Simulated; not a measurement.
# Os2Mo6, r2SCAN: a self-consistent calculation at fixed positions

Program: an electronic-structure code (development build), plane waves with its own PAW datasets. The cell matches entry 1522994 of the Crystallography Open Database, at 0.984 times its volume per atom.

## Input

Lengths are in Å, energies in eV and positions fractional. Keys for the starting density, mixing and convergence are left out.

```yaml
crystal:
  lattice:
    - [4.943347, 0.0, 0.0]
    - [0.0, 4.943347, 0.0]
    - [0.0, 0.0, 4.943347]
  atoms:
    - { symbol: Os, position: [0.0, 0.0, 0.0] }
    - { symbol: Os, position: [0.5, 0.5, 0.5] }
    - { symbol: Mo, position: [0.25, 0.0, 0.5] }
    - { symbol: Mo, position: [0.5, 0.75, 0.0] }
    - { symbol: Mo, position: [0.75, 0.0, 0.5] }
    - { symbol: Mo, position: [0.5, 0.25, 0.0] }
    - { symbol: Mo, position: [0.0, 0.5, 0.75] }
    - { symbol: Mo, position: [0.0, 0.5, 0.25] }
kpoints:
  mp_grid: { grid: [4, 4, 4], shift: [0.0, 0.0, 0.0] }
magnetization:
  spin_polarized: false
scf:
  occupations: { method: gaussian, width: 0.1716 }
  lower_state_search: "off"
hamiltonian:
  pseudopotentials: { kind: paw }
  xc: r2scan
basis:
  ecutwfc: 500
```

## Result

- Free energy: -52600.4945 eV per cell, -6575.0618 eV per atom (its zero depends on the PAW datasets)
- Energy extrapolated to zero smearing: -52600.4311 eV per cell
- Valence electrons: 116
- k-points at the start of the run: 10
- Spin: not polarised

Electrons near each atom are the smooth valence density's integral over a sphere (radii in Å: Os 1.40, Mo 1.40). The spheres may overlap, only waves up to 11 Å⁻¹ are summed, and the values aren't ionic charges.

| Atom | Electrons |
|---|---|
| Os 1 | 15.12 |
| Os 2 | 15.12 |
| Mo 3 | 12.96 |
| Mo 4 | 12.96 |
| Mo 5 | 12.96 |
| Mo 6 | 12.96 |
| Mo 7 | 12.96 |
| Mo 8 | 12.96 |

Long-wave Fourier components of the smooth valence density, as its integral over the cell times exp(-iG·r), in electrons:

| h k l | d, Å | Re | Im |
|---|---|---|---|
| 0 1 1 | 3.495 | 3.10 | 0.00 |
| 0 1 -1 | 3.495 | 3.10 | 0.00 |
| 1 0 1 | 3.495 | 3.10 | 0.00 |
| 1 0 -1 | 3.495 | 3.10 | 0.00 |
| 1 1 0 | 3.495 | 3.10 | 0.00 |
| 1 -1 0 | 3.495 | 3.10 | 0.00 |
| 0 0 2 | 2.472 | 26.7 | 0.00 |
| 0 2 0 | 2.472 | 26.7 | 0.00 |
| 2 0 0 | 2.472 | 26.7 | 0.00 |
| 0 1 2 | 2.211 | 20.4 | 0.00 |
| 0 1 -2 | 2.211 | 20.4 | 0.00 |
| 0 2 1 | 2.211 | -20.4 | 0.00 |
| 0 2 -1 | 2.211 | -20.4 | 0.00 |
| 1 0 2 | 2.211 | -20.4 | 0.00 |

This state isn't known to be the ground state.
